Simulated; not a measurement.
# CmO, a composed functional +U: a self-consistent calculation at fixed positions

Program: an electronic-structure code (development build), plane waves with its own PAW datasets. The cell is strained, with displaced atoms. It was generated, and needn't be a real material.

## Input

Lengths are in Å, energies in eV and positions fractional. Keys for the starting density, mixing and convergence are left out.

```yaml
crystal:
  lattice:
    - [0.030769, 2.621266, 2.65161]
    - [2.658473, 0.007081, 2.675298]
    - [2.629782, 2.616263, 0.035772]
  atoms:
    - { symbol: Cm, position: [0.018056, 0.987172, 0.948108] }
    - { symbol: O, position: [0.506117, 0.45025, 0.511873] }
kpoints:
  mp_grid: { grid: [6, 6, 6], shift: [0.0, 0.5, 0.0] }
magnetization:
  spin_polarized: true
scf:
  occupations: { method: fermi_dirac, width: 0.0462 }
hamiltonian:
  pseudopotentials: { kind: paw }
  xc: { exchange: r2scan, correlation: pbesol }
  hubbard:
    projectors: all-electron-ortho-atomic
    sites:
      - { species: Cm, l: f, u_eff: 5.29 }
      - { species: O, l: p, u_eff: 1.41 }
basis:
  ecutwfc: 500
```

## Result

- Free energy: -16787.3967 eV per cell, -8393.6983 eV per atom (its zero depends on the PAW datasets)
- Energy extrapolated to zero smearing: -16787.3924 eV per cell
- Valence electrons: 24
- k-points at the start of the run: 108
- Spin: collinear
- Total spin moment of the cell: about 7.6 μB

Electrons near each atom are the smooth valence density's integral over a sphere (radii in Å: Cm 1.40, O 0.95). The spheres may overlap, only waves up to 11 Å⁻¹ are summed, and the values aren't ionic charges. The spin moments are the program's own, from other spheres that don't overlap.

| Atom | Electrons | Spin moment, μB |
|---|---|---|
| Cm 1 | 15.29 | 6.74 |
| O 2 | 5.66 | -0.02 |

Long-wave Fourier components of the smooth valence density, as the integral over the cell of the density times exp(-iG·r), in electrons:

| h k l | d, Å | Re | Im |
|---|---|---|---|
| 1 1 1 | 3.065 | 4.83 | 1.91 |
| 0 1 0 | 3.054 | 5.32 | -0.64 |
| 1 0 0 | 3.018 | 4.98 | -0.92 |
| 0 0 1 | 3.010 | 4.52 | 3.41 |
| 1 1 0 | 2.645 | 12.3 | 0.86 |
| 0 1 1 | 2.628 | 11.6 | 4.24 |
| 1 0 1 | 2.615 | 12.1 | 1.26 |
| 1 2 1 | 1.886 | 6.95 | 3.14 |
| 2 1 1 | 1.864 | 7.36 | 1.28 |
| 0 1 -1 | 1.855 | 7.07 | -0.12 |
| 1 1 2 | 1.855 | 6.50 | 3.06 |
| 1 -1 0 | 1.853 | 7.13 | -1.83 |
| 1 0 -1 | 1.844 | 6.87 | -1.87 |
| 2 2 1 | 1.605 | 1.43 | -0.07 |

This state isn't known to be the ground state. An open f shell has many self-consistent states, and a run often ends in a higher one.
